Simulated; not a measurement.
# CrO2H, PBE0: a self-consistent calculation at fixed positions

Program: an electronic-structure code (development build), plane waves with its own PAW datasets. The cell matches entry 9012135 of the Crystallography Open Database, at 1.024 times its volume per atom.

## Input

Lengths are in Å, energies in eV and positions fractional. Keys for the starting density, mixing and convergence are left out.

```yaml
crystal:
  lattice:
    - [1.50138625, 0.8668225, 4.49223435]
    - [-1.50138625, 0.8668225, 4.49223435]
    - [0.0, -1.73365509, 4.49223435]
  atoms:
    - { symbol: Cr, position: [0.0, 0.0, 0.0], spin: 3.0 }
    - { symbol: O, position: [0.6075, 0.6075, 0.6075] }
    - { symbol: O, position: [0.4246, 0.4246, 0.4246] }
    - { symbol: H, position: [0.4903, 0.4903, 0.4903] }
kpoints:
  mp_grid: { grid: [4, 4, 4], shift: [0, 0, 0] }
magnetization:
  spin_polarized: true
scf:
  occupations: { method: gaussian, width: 0.0412 }
hamiltonian:
  pseudopotentials: { kind: paw }
  xc: pbe0
basis:
  ecutwfc: 420
```

## Result

The hybrid ran on the mesh above. Its free energy and density were then corrected to a 7×7×7 mesh, by adding the change that a PBE run showed between the two meshes.

- Free energy: -4529.2559 eV per cell, -1132.3140 eV per atom (its zero depends on the PAW datasets)
- Valence electrons: 27
- k-points at the start of the run: 13
- Spin: collinear
- Total spin moment of the cell: about 3.0 μB

Electrons near each atom are the smooth valence density's integral over a sphere (radii in Å: Cr 1.40, O 0.95, H 0.66). The spheres may overlap, only waves up to 11 Å⁻¹ are summed, and the values aren't ionic charges. The spin moments are the program's own, from other spheres that don't overlap.

| Atom | Electrons | Spin moment, μB |
|---|---|---|
| Cr 1 | 14.01 | 2.41 |
| O 2 | 5.86 | 0.02 |
| O 3 | 6.00 | 0.00 |
| H 4 | 1.32 | 0.00 |

Long-wave Fourier components of the smooth valence density, as the integral over the cell of the density times exp(-iG·r), in electrons:

| h k l | d, Å | Re | Im |
|---|---|---|---|
| 1 1 1 | 4.492 | 12.1 | -0.65 |
| 0 1 0 | 2.553 | 1.11 | 0.68 |
| 1 0 0 | 2.553 | 1.11 | 0.68 |
| 0 0 1 | 2.553 | 1.11 | 0.68 |
| 0 1 1 | 2.426 | 11.4 | -0.60 |
| 1 0 1 | 2.426 | 11.4 | -0.60 |
| 1 1 0 | 2.426 | 11.4 | -0.60 |
| 2 2 2 | 2.246 | 2.18 | 4.02 |
| 1 2 1 | 2.059 | 3.29 | 1.80 |
| 2 1 1 | 2.059 | 3.29 | 1.80 |
| 1 1 2 | 2.059 | 3.29 | 1.80 |
| 1 2 2 | 1.871 | 10.5 | -2.72 |
| 2 2 1 | 1.871 | 10.5 | -2.72 |
| 2 1 2 | 1.871 | 10.5 | -2.72 |

This state isn't known to be the ground state. The atoms' spin moments are those before the correction to the finer mesh. A hybrid can settle in a wrong state on a partly filled d or f shell, so these values are doubtful.
